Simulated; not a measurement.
# S8Zn2Yb4, r2SCAN: a self-consistent calculation at fixed positions

Program: an electronic-structure code (development build), plane waves with its own PAW datasets. The cell is a known structure type with other elements put in, at an estimated volume. It was generated, and needn't be a real material.

## Input

Lengths are in Å, energies in eV and positions fractional. Keys for the starting density, mixing and convergence are left out.

```yaml
crystal:
  lattice:
    - [0.0, 5.471281, 5.471281]
    - [5.471281, 0.0, 5.471281]
    - [5.471281, 5.471281, 0.0]
  atoms:
    - { symbol: S, position: [0.375, 0.375, 0.375] }
    - { symbol: S, position: [0.375, 0.875, 0.875] }
    - { symbol: S, position: [0.375, 0.375, 0.875] }
    - { symbol: S, position: [0.875, 0.375, 0.875] }
    - { symbol: S, position: [0.875, 0.375, 0.375] }
    - { symbol: S, position: [0.875, 0.875, 0.875] }
    - { symbol: S, position: [0.375, 0.875, 0.375] }
    - { symbol: S, position: [0.875, 0.875, 0.375] }
    - { symbol: Zn, position: [0.0, 0.0, 0.0] }
    - { symbol: Zn, position: [0.25, 0.25, 0.25] }
    - { symbol: Yb, position: [0.625, 0.625, 0.625] }
    - { symbol: Yb, position: [0.125, 0.625, 0.625] }
    - { symbol: Yb, position: [0.625, 0.625, 0.125] }
    - { symbol: Yb, position: [0.625, 0.125, 0.625] }
kpoints:
  mp_grid: { grid: [3, 3, 3], shift: [0.0, 0.0, 0.0] }
magnetization:
  spin_polarized: false
scf:
  occupations: { method: gaussian, width: 0.0763 }
  lower_state_search: standard
hamiltonian:
  pseudopotentials: { kind: paw }
  xc: r2scan
basis:
  ecutwfc: 500
```

## Result

- Free energy: -69144.0032 eV per cell, -4938.8574 eV per atom (its zero depends on the PAW datasets)
- Energy extrapolated to zero smearing: -69143.9750 eV per cell
- Valence electrons: 168
- k-points at the start of the run: 4
- Spin: not polarised

Electrons near each atom are the smooth valence density's integral over a sphere (radii in Å: S 1.32, Zn 1.40, Yb 1.40). The spheres may overlap, only waves up to 11 Å⁻¹ are summed, and the values aren't ionic charges.

| Atom | Electrons |
|---|---|
| S 1 | 5.38 |
| S 2 | 5.38 |
| S 3 | 5.38 |
| S 4 | 5.38 |
| S 5 | 5.38 |
| S 6 | 5.38 |
| S 7 | 5.38 |
| S 8 | 5.38 |
| Zn 9 | 11.27 |
| Zn 10 | 11.27 |
| Yb 11 | 22.00 |
| Yb 12 | 22.00 |
| Yb 13 | 22.00 |
| Yb 14 | 22.00 |

Long-wave Fourier components of the smooth valence density, as its integral over the cell times exp(-iG·r), in electrons:

| h k l | d, Å | Re | Im |
|---|---|---|---|
| 0 0 1 | 6.318 | -19.6 | 19.6 |
| 0 1 0 | 6.318 | -19.6 | 19.6 |
| 1 0 0 | 6.318 | -19.6 | 19.6 |
| 1 1 1 | 6.318 | -19.6 | -19.6 |
| 0 1 -1 | 3.869 | 18.6 | 0.00 |
| 1 0 -1 | 3.869 | 18.6 | 0.00 |
| 1 1 2 | 3.869 | 18.6 | 0.00 |
| 1 2 1 | 3.869 | 18.6 | 0.00 |
| 1 -1 0 | 3.869 | 18.6 | 0.00 |
| 2 1 1 | 3.869 | 18.6 | 0.00 |
| 0 1 2 | 3.299 | 33.2 | 33.2 |
| 0 2 1 | 3.299 | 33.2 | 33.2 |
| 1 0 2 | 3.299 | 33.2 | 33.2 |
| 1 1 -1 | 3.299 | 33.2 | -33.2 |

This state isn't known to be the ground state.
